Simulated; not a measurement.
# O2F4Sn4Ge, BLYP: a self-consistent calculation at fixed positions

Program: an electronic-structure code (development build), plane waves with its own PAW datasets. The cell is a crystal's, with a point defect. It was generated, and needn't be a real material.

## Input

Lengths are in Å, energies in eV and positions fractional. Keys for the starting density, mixing and convergence are left out.

```yaml
crystal:
  lattice:
    - [4.848493, 4.019338, 0.034222]
    - [4.918984, -4.100478, -0.123177]
    - [0.780854, -0.104039, -5.109501]
  atoms:
    - { symbol: O, position: [0.358063, 0.411297, 0.693718] }
    - { symbol: O, position: [0.602232, 0.603181, 0.319575] }
    - { symbol: F, position: [0.862082, 0.536936, 0.779663] }
    - { symbol: F, position: [0.535227, 0.179049, 0.166133] }
    - { symbol: F, position: [0.145262, 0.493393, 0.189153] }
    - { symbol: F, position: [0.496809, 0.852962, 0.838797] }
    - { symbol: Sn, position: [0.290124, 0.680486, 0.542109] }
    - { symbol: Sn, position: [0.714465, 0.289605, 0.453754] }
    - { symbol: Sn, position: [0.198434, 0.244513, 0.976994] }
    - { symbol: Sn, position: [0.801716, 0.760011, 0.016901] }
    - { symbol: Ge, position: [0.1212, 0.113426, 0.555815] }
kpoints:
  mp_grid: { grid: [3, 3, 4], shift: [0.5, 0.0, 0.5] }
magnetization:
  spin_polarized: false
scf:
  occupations: { method: fermi_dirac }
  lower_state_search: "off"
hamiltonian:
  pseudopotentials: { kind: paw }
  xc: blyp
basis:
  ecutwfc: 420
```

## Result

- Free energy: -32847.9514 eV per cell, -2986.1774 eV per atom (its zero depends on the PAW datasets)
- Energy extrapolated to zero smearing: -32847.8909 eV per cell
- Valence electrons: 110
- k-points at the start of the run: 18
- Spin: not polarised

Electrons near each atom are the smooth valence density's integral over a sphere (radii in Å: O 0.95, F 0.96, Sn 1.40, Ge 1.40). The spheres may overlap, only waves up to 11 Å⁻¹ are summed, and the values aren't ionic charges.

| Atom | Electrons |
|---|---|
| O 1 | 5.88 |
| O 2 | 5.70 |
| F 3 | 6.73 |
| F 4 | 6.68 |
| F 5 | 6.73 |
| F 6 | 6.68 |
| Sn 7 | 12.62 |
| Sn 8 | 12.21 |
| Sn 9 | 12.44 |
| Sn 10 | 12.29 |
| Ge 11 | 12.83 |

Long-wave Fourier components of the smooth valence density, as its integral over the cell times exp(-iG·r), in electrons:

| h k l | d, Å | Re | Im |
|---|---|---|---|
| 0 1 0 | 6.242 | -12.6 | -8.00 |
| 1 0 0 | 6.176 | -1.77 | -8.48 |
| 0 0 1 | 5.099 | -4.48 | 4.66 |
| 1 1 0 | 4.821 | -9.76 | -7.49 |
| 0 1 1 | 4.234 | -2.62 | 9.95 |
| 1 0 1 | 4.081 | 10.9 | 11.0 |
| 1 -1 0 | 4.057 | 10.0 | 2.79 |
| 1 1 1 | 3.821 | -30.7 | 6.86 |
| 1 0 -1 | 3.798 | -6.84 | 2.94 |
| 0 1 -1 | 3.715 | 7.62 | 4.08 |
| 1 1 -1 | 3.253 | -49.9 | 13.8 |
| 1 -1 -1 | 3.236 | 14.7 | -5.06 |
| 0 2 0 | 3.121 | -19.2 | -13.1 |
| 1 -1 1 | 3.117 | 8.84 | 4.10 |

This state isn't known to be the ground state.
